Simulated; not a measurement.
# ORh2, LDA with spin-orbit coupling: a self-consistent calculation at fixed positions

Program: an electronic-structure code (development build), plane waves with its own PAW datasets. The cell is a known structure type with other elements put in, at an estimated volume. It was generated, and needn't be a real material.

## Input

Lengths are in Å, energies in eV and positions fractional. Keys for the starting density, mixing and convergence are left out.

```yaml
crystal:
  lattice:
    - [0.0, 2.35061748, 2.35061748]
    - [2.35061748, 0.0, 2.35061748]
    - [2.35061748, 2.35061748, 0.0]
  atoms:
    - { symbol: O, position: [0.0, 0.0, 0.0] }
    - { symbol: Rh, position: [0.25, 0.25, 0.25], spin: 1, spin_axis: [0.70711, 0.70711, 0.0] }
    - { symbol: Rh, position: [0.75, 0.75, 0.75], spin: 1, spin_axis: [0.70711, 0.70711, 0.0] }
kpoints:
  mp_grid: { grid: [7, 7, 7], shift: [0.0, 0.0, 0.0] }
magnetization:
  noncollinear: true
  spin_orbit: true
scf:
  occupations: { method: fermi_dirac, width: 0.0668 }
hamiltonian:
  pseudopotentials: { kind: paw_fr }
  xc: lda
basis:
  ecutwfc: 420
```

## Result

- Free energy: -13107.5577 eV per cell, -4369.1859 eV per atom (its zero depends on the PAW datasets)
- Energy extrapolated to zero smearing: -13107.5451 eV per cell
- Valence electrons: 40
- k-points at the start of the run: 64
- Spin: spinor wavefunctions, with every site's spin moment under 0.01 μB

Electrons near each atom are the smooth valence density's integral over a sphere (radii in Å: O 0.95, Rh 1.40). The spheres may overlap, only waves up to 11 Å⁻¹ are summed, and the values aren't ionic charges.

| Atom | Electrons |
|---|---|
| O 1 | 6.01 |
| Rh 2 | 17.79 |
| Rh 3 | 17.79 |

Long-wave Fourier components of the smooth valence density, as its integral over the cell times exp(-iG·r), in electrons:

| h k l | d, Å | Re | Im |
|---|---|---|---|
| 0 1 0 | 2.714 | 3.96 | 0.00 |
| 1 0 0 | 2.714 | 3.96 | 0.00 |
| 0 0 1 | 2.714 | 3.96 | 0.00 |
| 1 1 1 | 2.714 | 3.96 | 0.00 |
| 0 1 1 | 2.351 | -13.2 | 0.00 |
| 1 0 1 | 2.351 | -13.2 | 0.00 |
| 1 1 0 | 2.351 | -13.2 | 0.00 |
| 1 -1 0 | 1.662 | 11.9 | 0.00 |
| 0 1 -1 | 1.662 | 11.9 | 0.00 |
| 1 0 -1 | 1.662 | 11.9 | 0.00 |
| 1 1 2 | 1.662 | 11.9 | 0.00 |
| 1 2 1 | 1.662 | 11.9 | 0.00 |
| 2 1 1 | 1.662 | 11.9 | 0.00 |
| 0 2 1 | 1.417 | 1.61 | 0.00 |

This state isn't known to be the ground state.
